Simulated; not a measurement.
# CuC2N2S2, PBE: a self-consistent calculation at fixed positions

Program: an electronic-structure code (development build), plane waves with its own PAW datasets. The cell matches entry 1559345 of the Crystallography Open Database, at 1.010 times its volume per atom.

## Input

Lengths are in Å, energies in eV and positions fractional. Keys for the starting density, mixing and convergence are left out.

```yaml
crystal:
  lattice:
    - [3.928406, 0.0, 0.0]
    - [1.665798, 5.203727, 0.0]
    - [0.522907, 1.108602, 5.96229]
  atoms:
    - { symbol: Cu, position: [0.0, 0.0, 0.0] }
    - { symbol: C, position: [0.22451, 0.51547, 0.78756] }
    - { symbol: C, position: [0.77549, 0.48453, 0.21244] }
    - { symbol: "N", position: [0.84415, 0.28463, 0.15861] }
    - { symbol: "N", position: [0.15585, 0.71537, 0.84139] }
    - { symbol: S, position: [0.32667, 0.22294, 0.71543] }
    - { symbol: S, position: [0.67333, 0.77706, 0.28457] }
kpoints:
  mp_grid: { grid: [5, 4, 3], shift: [0.5, 0.5, 0.0] }
magnetization:
  spin_polarized: false
scf:
  occupations: { method: fermi_dirac }
  lower_state_search: "off"
hamiltonian:
  pseudopotentials: { kind: paw }
  xc: pbe
basis:
  ecutwfc: 420
```

## Result

- Free energy: -9696.9874 eV per cell, -1385.2839 eV per atom (its zero depends on the PAW datasets)
- Energy extrapolated to zero smearing: -9696.9417 eV per cell
- Valence electrons: 49
- k-points at the start of the run: 30
- Spin: not polarised

Electrons near each atom are the smooth valence density's integral over a sphere (radii in Å: Cu 1.40, C 1.06, N 1.02, S 1.32). The spheres may overlap, only waves up to 11 Å⁻¹ are summed, and the values aren't ionic charges.

| Atom | Electrons |
|---|---|
| Cu 1 | 18.81 |
| C 2 | 4.89 |
| C 3 | 4.89 |
| N 4 | 5.41 |
| N 5 | 5.41 |
| S 6 | 5.58 |
| S 7 | 5.58 |

Long-wave Fourier components of the smooth valence density, as the integral over the cell of the density times exp(-iG·r), in electrons:

| h k l | d, Å | Re | Im |
|---|---|---|---|
| 0 0 1 | 5.962 | 21.9 | 0.00 |
| 0 1 0 | 5.116 | 10.3 | 0.00 |
| 0 1 1 | 4.289 | 14.1 | 0.00 |
| 1 0 0 | 3.740 | 17.8 | 0.00 |
| 0 1 -1 | 3.573 | 13.5 | 0.00 |
| 1 1 0 | 3.560 | 14.1 | 0.00 |
| 1 1 1 | 3.286 | 7.97 | 0.00 |
| 1 0 1 | 3.207 | 32.0 | 0.00 |
| 1 0 -1 | 3.131 | 3.45 | 0.00 |
| 0 0 2 | 2.981 | 3.20 | 0.00 |
| 1 1 -1 | 2.870 | 27.0 | 0.00 |
| 0 1 2 | 2.809 | 9.84 | 0.00 |
| 1 -1 0 | 2.668 | 10.3 | 0.00 |
| 0 2 0 | 2.558 | 7.91 | 0.00 |

This state isn't known to be the ground state.
